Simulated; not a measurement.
# Na3OBrNTm3In, r2SCAN: a self-consistent calculation at fixed positions

Program: an electronic-structure code (development build), plane waves with its own PAW datasets. The cell is a stack of two films. It was generated, and needn't be a real material.

## Input

Lengths are in Å, energies in eV and positions fractional. Keys for the starting density, mixing and convergence are left out.

```yaml
crystal:
  lattice:
    - [4.648632, 0.001403, -0.004115]
    - [-0.001403, -4.625919, -0.011878]
    - [-0.008436, 0.02435, 9.428576]
  atoms:
    - { symbol: Na, position: [0.299932, 0.911206, 0.104615] }
    - { symbol: Na, position: [0.256984, 0.442885, 0.337625] }
    - { symbol: Na, position: [0.755662, 0.458731, 0.105859] }
    - { symbol: O, position: [0.289571, 0.464812, 0.11763] }
    - { symbol: Br, position: [0.744797, 0.965772, 0.365849] }
    - { symbol: "N", position: [0.434453, 0.041233, 0.864161] }
    - { symbol: Tm, position: [0.393613, 0.047295, 0.582922] }
    - { symbol: Tm, position: [0.430834, 0.547143, 0.84292] }
    - { symbol: Tm, position: [0.926424, 0.021379, 0.834238] }
    - { symbol: In, position: [0.916843, 0.575272, 0.592791] }
kpoints:
  mp_grid: { grid: [4, 4, 2], shift: [0.5, 0.5, 0.5] }
magnetization:
  spin_polarized: false
scf:
  occupations: { method: methfessel_paxton, width: 0.013 }
hamiltonian:
  pseudopotentials: { kind: paw }
  xc: r2scan
basis:
  ecutwfc: 500
```

## Result

- Free energy: -52595.0327 eV per cell, -5259.5033 eV per atom (its zero depends on the PAW datasets)
- Energy extrapolated to zero smearing: -52595.0325 eV per cell
- Valence electrons: 127
- k-points at the start of the run: 16
- Spin: not polarised

Electrons near each atom are the smooth valence density's integral over a sphere (radii in Å: Na 1.40, O 0.95, Br 1.40, N 1.02, Tm 1.40, In 1.40). The spheres may overlap, only waves up to 11 Å⁻¹ are summed, and the values aren't ionic charges.

| Atom | Electrons |
|---|---|
| Na 1 | 8.54 |
| Na 2 | 8.50 |
| Na 3 | 8.41 |
| O 4 | 5.63 |
| Br 5 | 6.19 |
| N 6 | 4.85 |
| Tm 7 | 20.96 |
| Tm 8 | 21.01 |
| Tm 9 | 21.04 |
| In 10 | 11.61 |

Long-wave Fourier components of the smooth valence density, as its integral over the cell times exp(-iG·r), in electrons:

| h k l | d, Å | Re | Im |
|---|---|---|---|
| 0 0 1 | 9.428 | 6.34 | 31.9 |
| 0 0 2 | 4.714 | -3.66 | 3.92 |
| 1 0 0 | 4.649 | -14.6 | -16.0 |
| 0 1 0 | 4.626 | 5.25 | 0.14 |
| 1 0 -1 | 4.172 | 2.37 | 4.53 |
| 1 0 1 | 4.167 | -2.97 | -0.84 |
| 0 1 -1 | 4.161 | -7.23 | -11.6 |
| 0 1 1 | 4.144 | -12.0 | 18.6 |
| 1 0 -2 | 3.313 | 0.20 | -5.18 |
| 0 1 -2 | 3.310 | 4.87 | 0.08 |
| 1 0 2 | 3.307 | -10.6 | 0.88 |
| 0 1 2 | 3.293 | 4.63 | -0.79 |
| 1 -1 0 | 3.280 | 7.30 | 0.59 |
| 1 1 0 | 3.278 | 5.05 | 1.98 |

This state isn't known to be the ground state.
